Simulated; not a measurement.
# CaCo2Ge2, r2SCAN: a self-consistent calculation at fixed positions

Program: an electronic-structure code (development build), plane waves with its own PAW datasets. The cell is a known structure type with other elements put in, at an estimated volume. It was generated, and needn't be a real material.

## Input

Lengths are in Å, energies in eV and positions fractional. Keys for the starting density, mixing and convergence are left out.

```yaml
crystal:
  lattice:
    - [4.10973, 0.0, 0.0]
    - [-2.054865, 3.559135, 0.0]
    - [0.0, 0.0, 7.06298]
  atoms:
    - { symbol: Ca, position: [0.0, 0.0, 0.0] }
    - { symbol: Co, position: [0.3333, 0.6667, 0.6293], spin: 3.0 }
    - { symbol: Co, position: [0.6667, 0.3333, 0.3707], spin: -3.0 }
    - { symbol: Ge, position: [0.3333, 0.6667, 0.26217] }
    - { symbol: Ge, position: [0.6667, 0.3333, 0.73783] }
kpoints:
  mp_grid: { grid: [5, 5, 3], shift: [0.0, 0.0, 0.0] }
magnetization:
  spin_polarized: true
  magnetic_field: -42.55
scf:
  occupations: { method: gaussian, width: 0.1058 }
hamiltonian:
  pseudopotentials: { kind: paw }
  xc: r2scan
basis:
  ecutwfc: 500
```

## Result

- Free energy: -20690.4473 eV per cell, -4138.0895 eV per atom (its zero depends on the PAW datasets)
- Energy extrapolated to zero smearing: -20690.4347 eV per cell
- Valence electrons: 72
- k-points at the start of the run: 24
- Spin: collinear
- Total spin moment of the cell: about 0.0 μB

Electrons near each atom are the smooth valence density's integral over a sphere (radii in Å: Ca 1.40, Co 1.39, Ge 1.40). The spheres may overlap, only waves up to 11 Å⁻¹ are summed, and the values aren't ionic charges. The spin moments are the program's own, from other spheres that don't overlap.

| Atom | Electrons | Spin moment, μB |
|---|---|---|
| Ca 1 | 8.44 | 0.00 |
| Co 2 | 16.36 | 1.69 |
| Co 3 | 16.36 | -1.70 |
| Ge 4 | 13.06 | 0.10 |
| Ge 5 | 13.06 | -0.10 |

Long-wave Fourier components of the smooth valence density, as its integral over the cell times exp(-iG·r), in electrons:

| h k l | d, Å | Re | Im |
|---|---|---|---|
| 0 0 1 | 7.063 | -15.3 | 0.00 |
| 0 1 0 | 3.559 | -17.8 | 0.00 |
| 1 0 0 | 3.559 | -17.8 | 0.00 |
| 1 -1 0 | 3.559 | -17.8 | 0.00 |
| 0 0 2 | 3.531 | -16.2 | 0.00 |
| 0 1 1 | 3.178 | 16.4 | 0.00 |
| 0 1 -1 | 3.178 | 14.4 | 0.00 |
| 1 0 1 | 3.178 | 14.4 | 0.00 |
| 1 0 -1 | 3.178 | 16.4 | 0.00 |
| 1 -1 1 | 3.178 | 16.4 | 0.00 |
| 1 -1 -1 | 3.178 | 14.4 | 0.00 |
| 0 1 2 | 2.507 | 31.2 | 0.00 |
| 0 1 -2 | 2.507 | -3.34 | 0.00 |
| 1 0 2 | 2.507 | -3.34 | 0.00 |

This state isn't known to be the ground state.
